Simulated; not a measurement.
# F6HgPd, r2SCAN with spin-orbit coupling: a self-consistent calculation at fixed positions

Program: an electronic-structure code (development build), plane waves with its own PAW datasets. The cell is a known structure type with other elements put in, at an estimated volume. It was generated, and needn't be a real material.

## Input

Lengths are in Å, energies in eV and positions fractional. Keys for the starting density, mixing and convergence are left out.

```yaml
crystal:
  lattice:
    - [5.090189, 0.0, 0.0]
    - [-2.545095, 4.408234, 0.0]
    - [-2.545095, 1.469411, 4.806291]
  atoms:
    - { symbol: F, position: [0.25, 0.083, 0.751] }
    - { symbol: F, position: [0.917, 0.416, 0.751] }
    - { symbol: F, position: [0.584, 0.75, 0.751] }
    - { symbol: F, position: [0.75, 0.917, 0.249] }
    - { symbol: F, position: [0.083, 0.584, 0.249] }
    - { symbol: F, position: [0.416, 0.25, 0.249] }
    - { symbol: Hg, position: [0.5, 0.5, 0.5] }
    - { symbol: Pd, position: [0.0, 0.0, 0.0] }
kpoints:
  mp_grid: { grid: [4, 4, 4], shift: [0.0, 0.0, 0.0] }
magnetization:
  noncollinear: true
  spin_orbit: true
scf:
  occupations: { method: fermi_dirac }
hamiltonian:
  pseudopotentials: { kind: paw_fr }
  xc: r2scan
basis:
  ecutwfc: 500
```

## Result

- Free energy: -25632.8427 eV per cell, -3204.1053 eV per atom (its zero depends on the PAW datasets)
- Energy extrapolated to zero smearing: -25632.8286 eV per cell
- Valence electrons: 80
- k-points at the start of the run: 64 (the crystal's symmetry wasn't imposed)
- Spin: spinor wavefunctions, with every site's spin moment under 0.01 μB

Electrons near each atom are the smooth valence density's integral over a sphere (radii in Å: F 0.96, Hg 1.40, Pd 1.40). The spheres may overlap, only waves up to 11 Å⁻¹ are summed, and the values aren't ionic charges.

| Atom | Electrons |
|---|---|
| F 1 | 6.68 |
| F 2 | 6.68 |
| F 3 | 6.68 |
| F 4 | 6.68 |
| F 5 | 6.68 |
| F 6 | 6.68 |
| Hg 7 | 18.76 |
| Pd 8 | 17.06 |

Long-wave Fourier components of the smooth valence density, as its integral over the cell times exp(-iG·r), in electrons:

| h k l | d, Å | Re | Im |
|---|---|---|---|
| 0 0 1 | 4.806 | -1.26 | 0.00 |
| 0 1 0 | 4.216 | -1.38 | 0.00 |
| 1 -1 -1 | 4.216 | -1.38 | 0.00 |
| 1 0 0 | 4.216 | -1.38 | 0.00 |
| 0 1 1 | 3.761 | 27.4 | 0.00 |
| 1 -1 0 | 3.761 | 27.4 | 0.00 |
| 1 0 -1 | 3.761 | 27.4 | 0.00 |
| 0 1 -1 | 2.791 | 22.3 | 0.00 |
| 1 -1 -2 | 2.791 | 22.3 | 0.00 |
| 1 0 1 | 2.791 | 22.3 | 0.00 |
| 1 -2 -1 | 2.545 | 5.89 | 0.00 |
| 1 1 0 | 2.545 | 5.89 | 0.00 |
| 2 -1 -1 | 2.545 | 5.89 | 0.00 |
| 1 0 -2 | 2.413 | -0.80 | 0.00 |

This state isn't known to be the ground state.
